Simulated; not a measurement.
# YB2Co3, PBE0: a self-consistent calculation at fixed positions

Program: an electronic-structure code (development build), plane waves with its own PAW datasets. The cell is a known structure type with other elements put in, then strained and with its atoms displaced. It was generated, and needn't be a real material.

## Input

Lengths are in Å, energies in eV and positions fractional. Keys for the starting density, mixing and convergence are left out.

```yaml
crystal:
  lattice:
    - [4.960138, -0.044062, 0.058252]
    - [-2.518228, 4.536573, 0.023654]
    - [0.035651, 0.037299, 3.045143]
  atoms:
    - { symbol: "Y", position: [0.001105, 0.963673, 0.957406] }
    - { symbol: B, position: [0.378754, 0.6707, 0.891325] }
    - { symbol: B, position: [0.638727, 0.302575, 0.995612] }
    - { symbol: Co, position: [0.516831, 0.974225, 0.514223] }
    - { symbol: Co, position: [0.5107, 0.489468, 0.550135] }
    - { symbol: Co, position: [0.972381, 0.516978, 0.507781] }
kpoints:
  mp_grid: { grid: [3, 2, 4], shift: [0, 0, 0] }
magnetization:
  spin_polarized: false
scf:
  occupations: { method: gaussian, width: 0.0178 }
hamiltonian:
  pseudopotentials: { kind: paw }
  xc: pbe0
basis:
  ecutwfc: 420
```

## Result

The hybrid ran on the mesh above. Its free energy and density were then corrected to a 4×4×6 mesh, by adding the change that a PBE run showed between the two meshes.

- Free energy: -19534.7553 eV per cell, -3255.7925 eV per atom (its zero depends on the PAW datasets)
- Valence electrons: 68
- k-points at the start of the run: 14
- Spin: not polarised

Electrons near each atom are the smooth valence density's integral over a sphere (radii in Å: Y 1.40, B 1.15, Co 1.39). The spheres may overlap, only waves up to 11 Å⁻¹ are summed, and the values aren't ionic charges.

| Atom | Electrons |
|---|---|
| Y 1 | 9.04 |
| B 2 | 3.44 |
| B 3 | 2.98 |
| Co 4 | 17.48 |
| Co 5 | 17.72 |
| Co 6 | 17.24 |

Long-wave Fourier components of the smooth valence density, as its integral over the cell times exp(-iG·r), in electrons:

| h k l | d, Å | Re | Im |
|---|---|---|---|
| 0 1 0 | 4.513 | -9.16 | 4.61 |
| 1 -1 0 | 4.379 | -8.06 | -3.64 |
| 1 0 0 | 4.314 | -10.2 | 5.17 |
| 0 0 1 | 3.044 | -30.0 | 8.25 |
| 1 -2 0 | 2.593 | -5.50 | 9.16 |
| 0 1 1 | 2.552 | 13.5 | -4.15 |
| 1 1 0 | 2.552 | -5.54 | -0.49 |
| 1 0 1 | 2.526 | 13.8 | -7.21 |
| 1 -1 1 | 2.510 | 14.4 | 3.43 |
| 0 1 -1 | 2.496 | 14.9 | 0.64 |
| 1 -1 -1 | 2.489 | 14.3 | -2.31 |
| 2 -1 0 | 2.479 | -5.15 | -8.16 |
| 1 0 -1 | 2.450 | 13.5 | -0.23 |
| 0 2 0 | 2.256 | 32.9 | 3.95 |

This state isn't known to be the ground state.
